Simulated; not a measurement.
# Er2S4Tl2, RPBE: a self-consistent calculation at fixed positions

Program: an electronic-structure code (development build), plane waves with its own PAW datasets. The cell is strained, with displaced atoms. It was generated, and needn't be a real material.

## Input

Lengths are in Å, energies in eV and positions fractional. Keys for the starting density, mixing and convergence are left out.

```yaml
crystal:
  lattice:
    - [5.732319, 3.270606, -0.057812]
    - [-1.927655, 3.299847, -0.013784]
    - [1.869135, 1.036055, 7.324262]
  atoms:
    - { symbol: Er, position: [0.029873, 0.038816, 0.033498] }
    - { symbol: Er, position: [0.465265, 0.503761, 0.015975] }
    - { symbol: S, position: [0.235729, 0.527396, 0.806014] }
    - { symbol: S, position: [0.733431, 0.038715, 0.801779] }
    - { symbol: S, position: [0.250056, 0.968391, 0.210317] }
    - { symbol: S, position: [0.773174, 0.511671, 0.197935] }
    - { symbol: Tl, position: [0.979071, 0.411473, 0.491086] }
    - { symbol: Tl, position: [0.476858, 0.997692, 0.530039] }
kpoints:
  mp_grid: { grid: [3, 5, 3], shift: [0.0, 0.5, 0.0] }
magnetization:
  spin_polarized: false
scf:
  occupations: { method: cold, width: 0.2522 }
  lower_state_search: "off"
hamiltonian:
  pseudopotentials: { kind: paw }
  xc: rpbe
basis:
  ecutwfc: 420
```

## Result

- Free energy: -50743.0547 eV per cell, -6342.8818 eV per atom (its zero depends on the PAW datasets)
- Energy extrapolated to zero smearing: -50743.0450 eV per cell
- Valence electrons: 94
- k-points at the start of the run: 23
- Spin: not polarised

Electrons near each atom are the smooth valence density's integral over a sphere (radii in Å: Er 1.40, S 1.32, Tl 1.40). The spheres may overlap, only waves up to 11 Å⁻¹ are summed, and the values aren't ionic charges.

| Atom | Electrons |
|---|---|
| Er 1 | 20.31 |
| Er 2 | 20.16 |
| S 3 | 5.46 |
| S 4 | 5.29 |
| S 5 | 5.66 |
| S 6 | 5.39 |
| Tl 7 | 11.21 |
| Tl 8 | 11.19 |

Long-wave Fourier components of the smooth valence density, as its integral over the cell times exp(-iG·r), in electrons:

| h k l | d, Å | Re | Im |
|---|---|---|---|
| 0 0 1 | 7.343 | 23.6 | -4.84 |
| 1 0 0 | 6.352 | 0.82 | -8.07 |
| 1 0 1 | 5.617 | -1.14 | -12.6 |
| 1 0 -1 | 4.265 | 0.76 | -1.96 |
| 0 1 0 | 3.821 | 0.67 | -7.26 |
| 0 0 2 | 3.671 | 35.3 | -11.5 |
| 1 0 2 | 3.635 | -2.72 | -5.96 |
| 0 1 -1 | 3.400 | -2.18 | 0.72 |
| 0 1 1 | 3.380 | -2.03 | 0.95 |
| 1 -1 0 | 3.286 | 13.0 | 6.39 |
| 1 1 0 | 3.263 | 16.2 | -9.34 |
| 2 0 1 | 3.255 | 10.6 | -6.50 |
| 1 -1 1 | 3.178 | 32.3 | -3.94 |
| 2 0 0 | 3.176 | 30.2 | 4.55 |

This state isn't known to be the ground state.
